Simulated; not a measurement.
# Ni3Ge6Eu2, r2SCAN +U: a self-consistent calculation at fixed positions

Program: an electronic-structure code (development build), plane waves with its own PAW datasets. The cell is a known structure type with other elements put in, then strained and with its atoms displaced. It was generated, and needn't be a real material.

## Input

Lengths are in Å, energies in eV and positions fractional. Keys for the starting density, mixing and convergence are left out.

```yaml
crystal:
  lattice:
    - [4.725496, 5.313145, 0.012414]
    - [4.699173, -5.289812, 0.013203]
    - [-0.011564, 0.000316, -4.25805]
  atoms:
    - { symbol: Ni, position: [0.256674, 0.230198, 0.986293] }
    - { symbol: Ni, position: [0.721514, 0.779283, 0.980881] }
    - { symbol: Ge, position: [0.371661, 0.072026, 0.499918] }
    - { symbol: Ge, position: [0.625979, 0.934494, 0.531841] }
    - { symbol: Ge, position: [0.079593, 0.399047, 0.488734] }
    - { symbol: Ge, position: [0.892052, 0.619223, 0.451996] }
    - { symbol: Ge, position: [0.354179, 0.387298, 0.45882] }
    - { symbol: Ge, position: [0.587892, 0.636285, 0.507937] }
    - { symbol: Eu, position: [0.270903, 0.709311, 0.001958] }
    - { symbol: Eu, position: [0.696841, 0.27971, 0.12522] }
    - { symbol: Ni, position: [0.992475, 0.040133, 0.524996] }
kpoints:
  mp_grid: { grid: [3, 3, 4], shift: [0.0, 0.5, 0.0] }
magnetization:
  spin_polarized: false
scf:
  occupations: { method: cold, width: 0.126 }
hamiltonian:
  pseudopotentials: { kind: paw }
  xc: r2scan
  hubbard:
    projectors: all-electron-ortho-atomic
    sites:
      - { species: Eu, l: f, u_eff: 2.94 }
      - { species: Ni, l: d, u_eff: 5.42 }
basis:
  ecutwfc: 500
```

## Result

- Free energy: -60887.3804 eV per cell, -5535.2164 eV per atom (its zero depends on the PAW datasets)
- Energy extrapolated to zero smearing: -60887.3716 eV per cell
- Valence electrons: 172
- k-points at the start of the run: 19
- Spin: not polarised

Electrons near each atom are the smooth valence density's integral over a sphere (radii in Å: Ni 1.38, Ge 1.40, Eu 1.40). The spheres may overlap, only waves up to 11 Å⁻¹ are summed, and the values aren't ionic charges.

| Atom | Electrons |
|---|---|
| Ni 1 | 17.68 |
| Ni 2 | 17.72 |
| Ge 3 | 13.48 |
| Ge 4 | 13.66 |
| Ge 5 | 13.76 |
| Ge 6 | 13.40 |
| Ge 7 | 13.98 |
| Ge 8 | 13.82 |
| Eu 9 | 14.63 |
| Eu 10 | 14.70 |
| Ni 11 | 17.36 |

Eigenvalues of the Hubbard occupation matrices (for one spin):

- Ni 1 3d: 0.85 0.91 0.92 0.94 0.95
- Ni 2 3d: 0.85 0.91 0.92 0.94 0.95
- Eu 9 4f: 0.01 0.01 0.01 0.22 1.00 1.00 1.00
- Eu 10 4f: 0.01 0.01 0.01 0.21 1.00 1.00 1.00
- Ni 11 3d: 0.74 0.95 0.95 0.95 0.96

Long-wave Fourier components of the smooth valence density, as its integral over the cell times exp(-iG·r), in electrons:

| h k l | d, Å | Re | Im |
|---|---|---|---|
| 1 0 0 | 7.061 | -8.96 | -1.84 |
| 0 1 0 | 7.027 | 0.66 | -2.63 |
| 1 -1 0 | 5.301 | 31.4 | 11.3 |
| 1 1 0 | 4.712 | -34.9 | -1.31 |
| 0 0 1 | 4.258 | -30.6 | -7.55 |
| 1 0 -1 | 3.653 | -13.7 | -4.19 |
| 0 1 -1 | 3.648 | 6.71 | -5.81 |
| 1 0 1 | 3.640 | -4.73 | -1.89 |
| 0 1 1 | 3.635 | -11.2 | 15.9 |
| 2 0 0 | 3.531 | -23.2 | -4.17 |
| 0 2 0 | 3.513 | -16.8 | -7.89 |
| 1 -1 1 | 3.320 | -17.5 | 3.95 |
| 1 -1 -1 | 3.320 | -0.23 | -15.0 |
| 2 -1 0 | 3.315 | -1.57 | -0.29 |

This state isn't known to be the ground state.
